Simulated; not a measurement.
# CdTlSe2, PBE with spin-orbit coupling: a self-consistent calculation at fixed positions

Program: an electronic-structure code (development build), plane waves with its own PAW datasets. The cell is a known structure type with other elements put in, at an estimated volume, with no exact symmetry. It was generated, and needn't be a real material.

## Input

Lengths are in Å, energies in eV and positions fractional. Keys for the starting density, mixing and convergence are left out.

```yaml
crystal:
  lattice:
    - [1.89459701, 3.27869306, 0.01007271]
    - [-1.91557891, 3.29080679, 0.00819718]
    - [0.00350434, 0.01970613, 7.13990152]
  atoms:
    - { symbol: Cd, position: [0.068657, 0.991756, 0.003568] }
    - { symbol: Tl, position: [0.046985, 0.963444, 0.49791] }
    - { symbol: Se, position: [0.355852, 0.340688, 0.256649] }
    - { symbol: Se, position: [0.669416, 0.678895, 0.763557] }
kpoints:
  mp_grid: { grid: [6, 5, 3], shift: [0.0, 0.0, 0.0] }
magnetization:
  noncollinear: true
  spin_orbit: true
scf:
  occupations: { method: fermi_dirac }
hamiltonian:
  pseudopotentials: { kind: paw_fr }
  xc: pbe
basis:
  ecutwfc: 420
```

## Result

- Free energy: -30676.1894 eV per cell, -7669.0473 eV per atom (its zero depends on the PAW datasets)
- Energy extrapolated to zero smearing: -30676.1720 eV per cell
- Valence electrons: 65
- k-points at the start of the run: 46
- Spin: spinor wavefunctions, with every site's spin moment under 0.01 μB

Electrons near each atom are the smooth valence density's integral over a sphere (radii in Å: Cd 1.40, Tl 1.40, Se 1.40). The spheres may overlap, only waves up to 11 Å⁻¹ are summed, and the values aren't ionic charges.

| Atom | Electrons |
|---|---|
| Cd 1 | 18.69 |
| Tl 2 | 11.33 |
| Se 3 | 15.08 |
| Se 4 | 15.06 |

Long-wave Fourier components of the smooth valence density, as its integral over the cell times exp(-iG·r), in electrons:

| h k l | d, Å | Re | Im |
|---|---|---|---|
| 0 0 1 | 7.140 | 7.64 | -0.58 |
| 0 0 2 | 3.570 | -1.00 | 2.60 |
| 0 1 0 | 3.305 | 10.4 | 3.14 |
| 1 0 0 | 3.287 | 7.47 | -7.12 |
| 1 1 0 | 3.285 | 10.3 | -4.28 |
| 0 1 1 | 3.002 | -12.4 | 1.16 |
| 0 1 -1 | 2.997 | 25.4 | -0.45 |
| 1 1 1 | 2.990 | 24.1 | -8.75 |
| 1 0 1 | 2.990 | -12.7 | -1.37 |
| 1 0 -1 | 2.982 | 23.5 | -3.52 |
| 1 1 -1 | 2.978 | -13.7 | -2.64 |
| 0 1 2 | 2.428 | 24.7 | -0.12 |
| 1 1 2 | 2.424 | 24.5 | -7.34 |
| 0 1 -2 | 2.423 | 26.2 | 2.81 |

This state isn't known to be the ground state.
